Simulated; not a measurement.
# F6ZrVCl, PBE: a self-consistent calculation at fixed positions

Program: an electronic-structure code (development build), plane waves with its own PAW datasets. The cell is a crystal's, with a point defect. It was generated, and needn't be a real material.

## Input

Lengths are in Å, energies in eV and positions fractional. Keys for the starting density, mixing and convergence are left out.

```yaml
crystal:
  lattice:
    - [0.058557, 4.527551, 4.51257]
    - [4.655077, 0.08882, 4.482307]
    - [4.631498, 4.47371, 0.112398]
  atoms:
    - { symbol: F, position: [0.251517, 0.748368, 0.262754] }
    - { symbol: F, position: [0.224861, 0.747344, 0.786701] }
    - { symbol: F, position: [0.776025, 0.234877, 0.749123] }
    - { symbol: F, position: [0.745337, 0.249074, 0.251126] }
    - { symbol: F, position: [0.2454, 0.244656, 0.765751] }
    - { symbol: F, position: [0.767426, 0.727165, 0.247899] }
    - { symbol: Zr, position: [0.014869, 0.988642, 0.001215] }
    - { symbol: V, position: [0.499699, 0.515985, 0.513285] }
    - { symbol: Cl, position: [0.268087, 0.246304, 0.250527] }
kpoints:
  mp_grid: { grid: [4, 4, 4], shift: [0.5, 0.5, 0.0] }
magnetization:
  spin_polarized: false
scf:
  occupations: { method: fermi_dirac }
  lower_state_search: "off"
hamiltonian:
  pseudopotentials: { kind: paw }
  xc: pbe
basis:
  ecutwfc: 420
```

## Result

- Free energy: -13030.6561 eV per cell, -1447.8507 eV per atom (its zero depends on the PAW datasets)
- Energy extrapolated to zero smearing: -13030.4062 eV per cell
- Valence electrons: 74
- k-points at the start of the run: 32
- Spin: not polarised

Electrons near each atom are the smooth valence density's integral over a sphere (radii in Å: F 0.96, Zr 1.40, V 1.40, Cl 1.28). The spheres may overlap, only waves up to 11 Å⁻¹ are summed, and the values aren't ionic charges.

| Atom | Electrons |
|---|---|
| F 1 | 6.65 |
| F 2 | 6.66 |
| F 3 | 6.65 |
| F 4 | 6.61 |
| F 5 | 6.65 |
| F 6 | 6.65 |
| Zr 7 | 9.55 |
| V 8 | 11.31 |
| Cl 9 | 6.05 |

Long-wave Fourier components of the smooth valence density, as its integral over the cell times exp(-iG·r), in electrons:

| h k l | d, Å | Re | Im |
|---|---|---|---|
| 1 1 1 | 5.299 | -1.30 | 7.35 |
| 1 0 0 | 5.210 | 0.17 | -6.51 |
| 0 1 0 | 5.159 | -1.96 | -4.15 |
| 0 0 1 | 5.123 | -0.27 | -5.11 |
| 0 1 1 | 4.613 | 25.2 | 0.73 |
| 1 0 1 | 4.454 | 25.2 | -0.75 |
| 1 1 0 | 4.439 | 25.0 | -0.43 |
| 1 2 1 | 3.228 | 6.80 | -3.64 |
| 1 1 2 | 3.216 | 6.99 | -0.51 |
| 2 1 1 | 3.196 | 6.90 | -0.02 |
| 1 -1 0 | 3.193 | 6.89 | -1.47 |
| 1 0 -1 | 3.170 | 7.29 | -3.18 |
| 0 1 -1 | 3.095 | 6.62 | -0.65 |
| 1 2 2 | 2.791 | -6.32 | 0.09 |

This state isn't known to be the ground state.
